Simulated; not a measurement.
# F6CdTi, PBE +U: a self-consistent calculation at fixed positions

Program: an electronic-structure code (development build), plane waves with its own PAW datasets. The cell is strained, with displaced atoms. It was generated, and needn't be a real material.

## Input

Lengths are in Å, energies in eV and positions fractional. Keys for the starting density, mixing and convergence are left out.

```yaml
crystal:
  lattice:
    - [5.239857, 0.032733, 0.025167]
    - [-2.591581, 4.559785, -0.043775]
    - [-2.58827, 1.477235, 4.565059]
  atoms:
    - { symbol: F, position: [0.356565, 0.992562, 0.169544], spin: 0.0 }
    - { symbol: F, position: [0.07332, 0.21807, 0.24802], spin: 0.0 }
    - { symbol: F, position: [0.802465, 0.670932, 0.23257], spin: 0.0 }
    - { symbol: F, position: [0.613002, 0.05959, 0.802806], spin: 0.0 }
    - { symbol: F, position: [0.948009, 0.80094, 0.762914], spin: 0.0 }
    - { symbol: F, position: [0.251252, 0.410819, 0.799999], spin: 0.0 }
    - { symbol: Cd, position: [0.001415, 0.994532, 0.992189], spin: 0.0 }
    - { symbol: Ti, position: [0.508604, 0.470974, 0.519017], spin: 1.0 }
kpoints:
  mp_grid: { grid: [4, 4, 4], shift: [0.5, 0.5, 0.5] }
magnetization:
  spin_polarized: true
scf:
  occupations: { method: fermi_dirac, width: 0.0252 }
  lower_state_search: full
hamiltonian:
  pseudopotentials: { kind: paw }
  xc: pbe
  hubbard:
    projectors: all-electron-ortho-atomic
    sites: [{ species: Ti, l: d, u_eff: 3.38 }]
basis:
  ecutwfc: 420
```

## Result

- Free energy: -15596.8670 eV per cell, -1949.6084 eV per atom (its zero depends on the PAW datasets)
- Energy extrapolated to zero smearing: -15596.8670 eV per cell
- Valence electrons: 74
- k-points at the start of the run: 32
- Spin: collinear
- Total spin moment of the cell: about 2.0 μB

Electrons near each atom are the smooth valence density's integral over a sphere (radii in Å: F 0.96, Cd 1.40, Ti 1.40). The spheres may overlap, only waves up to 11 Å⁻¹ are summed, and the values aren't ionic charges. The spin moments are the program's own, from other spheres that don't overlap.

| Atom | Electrons | Spin moment, μB |
|---|---|---|
| F 1 | 6.90 | 0.23 |
| F 2 | 6.71 | 0.02 |
| F 3 | 6.83 | 0.03 |
| F 4 | 6.72 | 0.09 |
| F 5 | 6.80 | 0.04 |
| F 6 | 6.71 | 0.05 |
| Cd 7 | 21.17 | 0.31 |
| Ti 8 | 10.17 | 0.85 |

Eigenvalues of the Hubbard occupation matrices (spin up; spin down):

- Ti 8 3d: 0.07 0.07 0.16 0.20 0.99; 0.04 0.05 0.06 0.12 0.15

Long-wave Fourier components of the smooth valence density, as the integral over the cell of the density times exp(-iG·r), in electrons:

| h k l | d, Å | Re | Im |
|---|---|---|---|
| 0 0 1 | 4.588 | 15.8 | 2.06 |
| 0 1 0 | 4.360 | 14.4 | -1.09 |
| 1 0 0 | 4.341 | 12.2 | -1.63 |
| 1 -1 -1 | 4.277 | 11.0 | 1.87 |
| 1 -1 0 | 3.806 | 28.1 | -4.55 |
| 1 0 -1 | 3.805 | 21.6 | 0.32 |
| 0 1 1 | 3.786 | 25.1 | -0.10 |
| 0 1 -1 | 2.768 | 22.4 | 2.36 |
| 1 0 1 | 2.751 | 16.0 | -4.86 |
| 1 -1 -2 | 2.718 | 19.4 | -2.04 |
| 1 1 0 | 2.651 | 4.30 | 5.21 |
| 1 -2 -1 | 2.622 | 6.77 | -5.57 |
| 2 -1 -1 | 2.620 | 2.87 | -4.46 |
| 1 -1 1 | 2.367 | -0.21 | -0.85 |

This state isn't known to be the ground state.
